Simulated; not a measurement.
# YbMo2Al2, a composed functional: a self-consistent calculation at fixed positions

Program: an electronic-structure code (development build), plane waves with its own PAW datasets. The cell is a known structure type with other elements put in, at an estimated volume. It was generated, and needn't be a real material.

## Input

Lengths are in Å, energies in eV and positions fractional. Keys for the starting density, mixing and convergence are left out.

```yaml
crystal:
  lattice:
    - [2.064023, 3.574992, 0.0]
    - [-2.064023, 3.574992, 0.0]
    - [0.0, 0.0, 6.982807]
  atoms:
    - { symbol: Yb, position: [0.0, 0.0, 0.0] }
    - { symbol: Mo, position: [0.33333, 0.33334, 0.2585] }
    - { symbol: Mo, position: [0.66667, 0.66666, 0.7415] }
    - { symbol: Al, position: [0.33333, 0.33334, 0.6323] }
    - { symbol: Al, position: [0.66667, 0.66666, 0.3677] }
kpoints:
  mp_grid: { grid: [5, 5, 3], shift: [0.0, 0.0, 0.0] }
magnetization:
  spin_polarized: false
scf:
  occupations: { method: fermi_dirac }
  lower_state_search: standard
hamiltonian:
  pseudopotentials: { kind: paw }
  xc: { exchange: r2scan, correlation: pbesol }
basis:
  ecutwfc: 500
```

## Result

- Free energy: -24846.7737 eV per cell, -4969.3547 eV per atom (its zero depends on the PAW datasets)
- Energy extrapolated to zero smearing: -24846.6474 eV per cell
- Valence electrons: 58
- k-points at the start of the run: 12
- Spin: not polarised

Electrons near each atom are the smooth valence density's integral over a sphere (radii in Å: Yb 1.40, Mo 1.40, Al 1.40). The spheres may overlap, only waves up to 11 Å⁻¹ are summed, and the values aren't ionic charges.

| Atom | Electrons |
|---|---|
| Yb 1 | 22.13 |
| Mo 2 | 12.76 |
| Mo 3 | 12.76 |
| Al 4 | 2.46 |
| Al 5 | 2.46 |

Long-wave Fourier components of the smooth valence density, as its integral over the cell times exp(-iG·r), in electrons:

| h k l | d, Å | Re | Im |
|---|---|---|---|
| 0 0 1 | 6.983 | 17.6 | 0.00 |
| 0 1 0 | 3.575 | 7.99 | 0.00 |
| 1 0 0 | 3.575 | 7.99 | 0.00 |
| 1 1 0 | 3.575 | 7.99 | 0.00 |
| 0 0 2 | 3.491 | -0.15 | 0.00 |
| 0 1 1 | 3.182 | 4.56 | 0.00 |
| 0 1 -1 | 3.182 | 31.1 | 0.00 |
| 1 0 1 | 3.182 | 4.56 | 0.00 |
| 1 0 -1 | 3.182 | 31.1 | 0.00 |
| 1 1 1 | 3.182 | 31.1 | 0.00 |
| 1 1 -1 | 3.182 | 4.56 | 0.00 |
| 0 1 2 | 2.498 | 21.7 | 0.00 |
| 0 1 -2 | 2.498 | 19.7 | 0.00 |
| 1 0 2 | 2.498 | 21.7 | 0.00 |

This state isn't known to be the ground state.
